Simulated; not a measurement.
# V2O2Si2, r2SCAN with spin-orbit coupling: a self-consistent calculation at fixed positions

Program: an electronic-structure code (development build), plane waves with its own PAW datasets. The cell is a known structure type with other elements put in, at an estimated volume. It was generated, and needn't be a real material.

## Input

Lengths are in Å, energies in eV and positions fractional. Keys for the starting density, mixing and convergence are left out.

```yaml
crystal:
  lattice:
    - [3.392099, 0.0, 0.0]
    - [0.0, 3.392099, 0.0]
    - [0.0, 0.0, 7.641859]
  atoms:
    - { symbol: V, position: [0.0, 0.5, 0.27], spin: 2, spin_axis: [0.53912, 0.31303, 0.7819] }
    - { symbol: V, position: [0.5, 0.0, 0.73], spin: 2, spin_axis: [0.53912, 0.31303, 0.7819] }
    - { symbol: O, position: [0.0, 0.5, 0.625] }
    - { symbol: O, position: [0.5, 0.0, 0.375] }
    - { symbol: Si, position: [0.0, 0.0, 0.0] }
    - { symbol: Si, position: [0.5, 0.5, 0.0] }
kpoints:
  mp_grid: { grid: [5, 5, 3], shift: [0.5, 0.5, 0.5] }
magnetization:
  noncollinear: true
  spin_orbit: true
scf:
  occupations: { method: fermi_dirac, width: 0.0353 }
hamiltonian:
  pseudopotentials: { kind: paw_fr }
  xc: r2scan
basis:
  ecutwfc: 500
```

## Result

- Free energy: -8244.9035 eV per cell, -1374.1506 eV per atom (its zero depends on the PAW datasets)
- Energy extrapolated to zero smearing: -8244.9035 eV per cell
- Valence electrons: 46
- k-points at the start of the run: 75 (the crystal's symmetry wasn't imposed)
- Spin: spinor wavefunctions
- Total spin moment of the cell: about (0.0, 0.0, 0.0) μB

Electrons near each atom are the smooth valence density's integral over a sphere (radii in Å: V 1.40, O 0.95, Si 1.40). The spheres may overlap, only waves up to 11 Å⁻¹ are summed, and the values aren't ionic charges. The spin moments are the program's own, under a smooth weight round each atom that overlaps its neighbours', so an atom can show some of a neighbour's spin and they needn't add up to the total.

| Atom | Electrons | Spin moment (x, y, z), μB |
|---|---|---|
| V 1 | 11.63 | -0.92, -0.53, -1.33 |
| V 2 | 11.63 | 0.92, 0.53, 1.33 |
| O 3 | 5.44 | -0.03, -0.02, -0.04 |
| O 4 | 5.44 | 0.03, 0.02, 0.04 |
| Si 5 | 3.75 | 0.00, 0.00, 0.00 |
| Si 6 | 3.75 | 0.00, 0.00, 0.00 |

Long-wave Fourier components of the smooth valence density, as its integral over the cell times exp(-iG·r), in electrons:

| h k l | d, Å | Re | Im |
|---|---|---|---|
| 0 0 1 | 7.642 | -4.61 | 0.00 |
| 0 0 2 | 3.821 | -14.8 | 0.00 |
| 0 1 1 | 3.100 | 0.00 | 10.3 |
| 0 1 -1 | 3.100 | 0.00 | -10.3 |
| 1 0 1 | 3.100 | 0.00 | -10.3 |
| 1 0 -1 | 3.100 | 0.00 | 10.3 |
| 0 0 3 | 2.547 | 11.6 | 0.00 |
| 0 1 2 | 2.537 | 0.00 | 4.49 |
| 0 1 -2 | 2.537 | 0.00 | -4.49 |
| 1 0 2 | 2.537 | 0.00 | -4.49 |
| 1 0 -2 | 2.537 | 0.00 | 4.49 |
| 1 1 0 | 2.399 | -20.3 | 0.00 |
| 1 -1 0 | 2.399 | -20.3 | 0.00 |
| 1 1 1 | 2.288 | 7.09 | 0.00 |

This state isn't known to be the ground state.
